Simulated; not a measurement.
# Hg2In2Se4, a composed functional: a self-consistent calculation at fixed positions

Program: an electronic-structure code (development build), plane waves with its own PAW datasets. The cell is a known structure type with other elements put in, then strained and with its atoms displaced. It was generated, and needn't be a real material.

## Input

Lengths are in Å, energies in eV and positions fractional. Keys for the starting density, mixing and convergence are left out.

```yaml
crystal:
  lattice:
    - [0.05873, 6.060562, -0.030746]
    - [5.780936, 0.05873, -0.04398]
    - [2.963686, 3.090303, -5.904436]
  atoms:
    - { symbol: Hg, position: [0.004398, 0.991729, 0.994361] }
    - { symbol: Hg, position: [0.735477, 0.248857, 0.503504] }
    - { symbol: In, position: [0.509388, 0.473808, 0.004525] }
    - { symbol: In, position: [0.242987, 0.737748, 0.520361] }
    - { symbol: Se, position: [0.375322, 0.368227, 0.718743] }
    - { symbol: Se, position: [0.648821, 0.105312, 0.230995] }
    - { symbol: Se, position: [0.858602, 0.889124, 0.748998] }
    - { symbol: Se, position: [0.096014, 0.600664, 0.250309] }
kpoints:
  mp_grid: { grid: [2, 2, 2], shift: [0, 0, 0] }
magnetization:
  spin_polarized: false
scf:
  occupations: { method: fermi_dirac, width: 0.0105 }
hamiltonian:
  pseudopotentials: { kind: paw }
  xc: { preset: r2scan0, exx: 0.18 }
basis:
  ecutwfc: 500
```

## Result

The hybrid ran on the mesh above. Its free energy and density were then corrected to a 4×4×3 mesh, by adding the change that an r2SCAN run showed between the two meshes.

- Free energy: -60785.3625 eV per cell, -7598.1703 eV per atom (its zero depends on the PAW datasets)
- Valence electrons: 130
- k-points at the start of the run: 8
- Spin: not polarised

Electrons near each atom are the smooth valence density's integral over a sphere (radii in Å: Hg 1.40, In 1.40, Se 1.40). The spheres may overlap, only waves up to 11 Å⁻¹ are summed, and the values aren't ionic charges.

| Atom | Electrons |
|---|---|
| Hg 1 | 18.86 |
| Hg 2 | 18.91 |
| In 3 | 11.53 |
| In 4 | 11.56 |
| Se 5 | 15.39 |
| Se 6 | 15.30 |
| Se 7 | 15.27 |
| Se 8 | 15.24 |

Long-wave Fourier components of the smooth valence density, as its integral over the cell times exp(-iG·r), in electrons:

| h k l | d, Å | Re | Im |
|---|---|---|---|
| 0 0 1 | 5.866 | -1.11 | 1.88 |
| 1 0 1 | 5.406 | 11.4 | -6.32 |
| 1 0 0 | 5.362 | 7.45 | 10.8 |
| 0 1 1 | 5.216 | 10.0 | 9.07 |
| 0 1 0 | 5.154 | 6.78 | -8.81 |
| 1 1 1 | 4.224 | -0.38 | 2.69 |
| 1 -1 0 | 4.142 | 0.02 | 0.70 |
| 1 1 2 | 3.457 | 56.1 | -44.0 |
| 1 1 0 | 3.399 | 39.7 | 49.9 |
| 1 -1 -1 | 3.389 | 38.9 | -46.5 |
| 1 -1 1 | 3.377 | 40.8 | 43.3 |
| 1 0 2 | 3.301 | -0.35 | 7.75 |
| 1 0 -1 | 3.271 | 4.38 | 0.18 |
| 0 1 2 | 3.262 | 0.10 | -3.41 |

This state isn't known to be the ground state.
